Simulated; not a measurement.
# Zn6P4, PBE: a self-consistent calculation at fixed positions

Program: an electronic-structure code (development build), plane waves with its own PAW datasets. The cell is strained, with displaced atoms. It was generated, and needn't be a real material.

## Input

Lengths are in Å, energies in eV and positions fractional. Keys for the starting density, mixing and convergence are left out.

```yaml
crystal:
  lattice:
    - [5.518993, 0.018716, 0.038067]
    - [0.018716, 5.638979, -0.026835]
    - [0.038067, -0.026835, 5.541226]
  atoms:
    - { symbol: Zn, position: [0.956715, 0.500947, 0.507756] }
    - { symbol: Zn, position: [0.020044, 0.485457, 0.995165] }
    - { symbol: Zn, position: [0.49327, 0.957923, 0.493362] }
    - { symbol: Zn, position: [0.955745, 0.041366, 0.52101] }
    - { symbol: Zn, position: [0.556463, 0.924942, 0.954411] }
    - { symbol: Zn, position: [0.511028, 0.497494, 0.032136] }
    - { symbol: P, position: [0.261229, 0.27586, 0.308544] }
    - { symbol: P, position: [0.258694, 0.76519, 0.706365] }
    - { symbol: P, position: [0.764323, 0.763204, 0.309535] }
    - { symbol: P, position: [0.752437, 0.272205, 0.757957] }
kpoints:
  mp_grid: { grid: [3, 3, 3], shift: [0.5, 0.0, 0.0] }
magnetization:
  spin_polarized: false
scf:
  occupations: { method: fermi_dirac }
  lower_state_search: "off"
hamiltonian:
  pseudopotentials: { kind: paw }
  xc: pbe
basis:
  ecutwfc: 420
```

## Result

- Free energy: -22934.4473 eV per cell, -2293.4447 eV per atom (its zero depends on the PAW datasets)
- Energy extrapolated to zero smearing: -22934.4239 eV per cell
- Valence electrons: 92
- k-points at the start of the run: 14
- Spin: not polarised

Electrons near each atom are the smooth valence density's integral over a sphere (radii in Å: Zn 1.40, P 1.39). The spheres may overlap, only waves up to 11 Å⁻¹ are summed, and the values aren't ionic charges.

| Atom | Electrons |
|---|---|
| Zn 1 | 11.86 |
| Zn 2 | 11.31 |
| Zn 3 | 11.98 |
| Zn 4 | 11.80 |
| Zn 5 | 11.36 |
| Zn 6 | 11.39 |
| P 7 | 4.63 |
| P 8 | 4.83 |
| P 9 | 5.12 |
| P 10 | 4.97 |

Long-wave Fourier components of the smooth valence density, as its integral over the cell times exp(-iG·r), in electrons:

| h k l | d, Å | Re | Im |
|---|---|---|---|
| 0 1 0 | 5.639 | -2.29 | 3.82 |
| 0 0 1 | 5.541 | -4.12 | 3.01 |
| 1 0 0 | 5.519 | -0.23 | 8.26 |
| 0 1 -1 | 3.971 | -18.7 | -2.41 |
| 1 1 0 | 3.958 | -18.0 | -6.32 |
| 1 0 1 | 3.937 | -18.3 | 0.25 |
| 0 1 1 | 3.933 | -20.0 | 6.48 |
| 1 -1 0 | 3.931 | -16.3 | 12.4 |
| 1 0 -1 | 3.883 | -15.5 | -2.80 |
| 1 -1 1 | 3.231 | 0.87 | -7.56 |
| 1 1 1 | 3.225 | 2.29 | 7.91 |
| 1 1 -1 | 3.216 | -1.00 | -1.16 |
| 1 -1 -1 | 3.181 | 4.62 | 13.8 |
| 0 2 0 | 2.819 | 37.0 | 9.87 |

This state isn't known to be the ground state.
